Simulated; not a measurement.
# Ta4O10, r2SCAN: a self-consistent calculation at fixed positions

Program: an electronic-structure code (development build), plane waves with its own PAW datasets. The cell is strained, with displaced atoms. It was generated, and needn't be a real material.

## Input

Lengths are in Å, energies in eV and positions fractional. Keys for the starting density, mixing and convergence are left out.

```yaml
crystal:
  lattice:
    - [6.55476307, 2.53894819, 0.04868007]
    - [6.55945914, -2.55131827, 0.13612886]
    - [1.31955123, 0.09520242, -5.51747582]
  atoms:
    - { symbol: Ta, position: [0.36438718, 0.89125365, 0.74511859] }
    - { symbol: Ta, position: [0.12438009, 0.59638454, 0.75760385] }
    - { symbol: Ta, position: [0.6255667, 0.11318327, 0.27648093] }
    - { symbol: Ta, position: [0.89187253, 0.3828032, 0.23612113] }
    - { symbol: O, position: [0.11852836, 0.89233357, 0.72857545] }
    - { symbol: O, position: [0.88363586, 0.09749607, 0.25498854] }
    - { symbol: O, position: [0.45667659, 0.31781735, 0.00426367] }
    - { symbol: O, position: [0.66198113, 0.56682712, 0.48344966] }
    - { symbol: O, position: [0.57986794, 0.65082477, 0.99717314] }
    - { symbol: O, position: [0.35076184, 0.42176173, 0.50483469] }
    - { symbol: O, position: [0.73902683, 0.86836574, 0.63324876] }
    - { symbol: O, position: [0.12981598, 0.28513157, 0.84430888] }
    - { symbol: O, position: [0.26372902, 0.15031355, 0.34380384] }
    - { symbol: O, position: [0.84847529, 0.74416907, 0.14351768] }
kpoints:
  mp_grid: { grid: [4, 4, 3], shift: [0.5, 0.5, 0.5] }
magnetization:
  spin_polarized: false
scf:
  occupations: { method: fermi_dirac }
  lower_state_search: "off"
hamiltonian:
  pseudopotentials: { kind: paw }
  xc: r2scan
basis:
  ecutwfc: 500
```

## Result

- Free energy: -45476.6309 eV per cell, -3248.3308 eV per atom (its zero depends on the PAW datasets)
- Energy extrapolated to zero smearing: -45476.6309 eV per cell
- Valence electrons: 112
- k-points at the start of the run: 24
- Spin: not polarised

Electrons near each atom are the smooth valence density's integral over a sphere (radii in Å: Ta 1.40, O 0.95). The spheres may overlap, only waves up to 11 Å⁻¹ are summed, and the values aren't ionic charges.

| Atom | Electrons |
|---|---|
| Ta 1 | 11.84 |
| Ta 2 | 11.79 |
| Ta 3 | 12.37 |
| Ta 4 | 11.91 |
| O 5 | 5.91 |
| O 6 | 5.96 |
| O 7 | 5.79 |
| O 8 | 5.91 |
| O 9 | 5.78 |
| O 10 | 5.98 |
| O 11 | 5.70 |
| O 12 | 5.75 |
| O 13 | 5.71 |
| O 14 | 5.72 |

Long-wave Fourier components of the smooth valence density, as its integral over the cell times exp(-iG·r), in electrons:

| h k l | d, Å | Re | Im |
|---|---|---|---|
| 1 1 0 | 6.399 | -9.42 | 1.14 |
| 0 0 1 | 5.533 | -1.68 | -0.71 |
| 0 1 0 | 4.744 | -1.27 | -2.04 |
| 1 1 1 | 4.729 | -0.45 | -1.57 |
| 1 0 0 | 4.712 | -0.93 | 0.85 |
| 1 0 1 | 3.805 | 29.2 | 1.18 |
| 1 1 -1 | 3.794 | -1.37 | -2.09 |
| 0 1 1 | 3.692 | -26.6 | -0.89 |
| 0 1 -1 | 3.517 | 19.5 | 1.09 |
| 1 0 -1 | 3.403 | -24.0 | 0.02 |
| 1 2 0 | 3.284 | 7.21 | 2.31 |
| 2 1 0 | 3.253 | -0.43 | -1.31 |
| 2 2 0 | 3.199 | -27.9 | -0.66 |
| 2 2 1 | 3.077 | 4.85 | 0.63 |

This state isn't known to be the ground state.
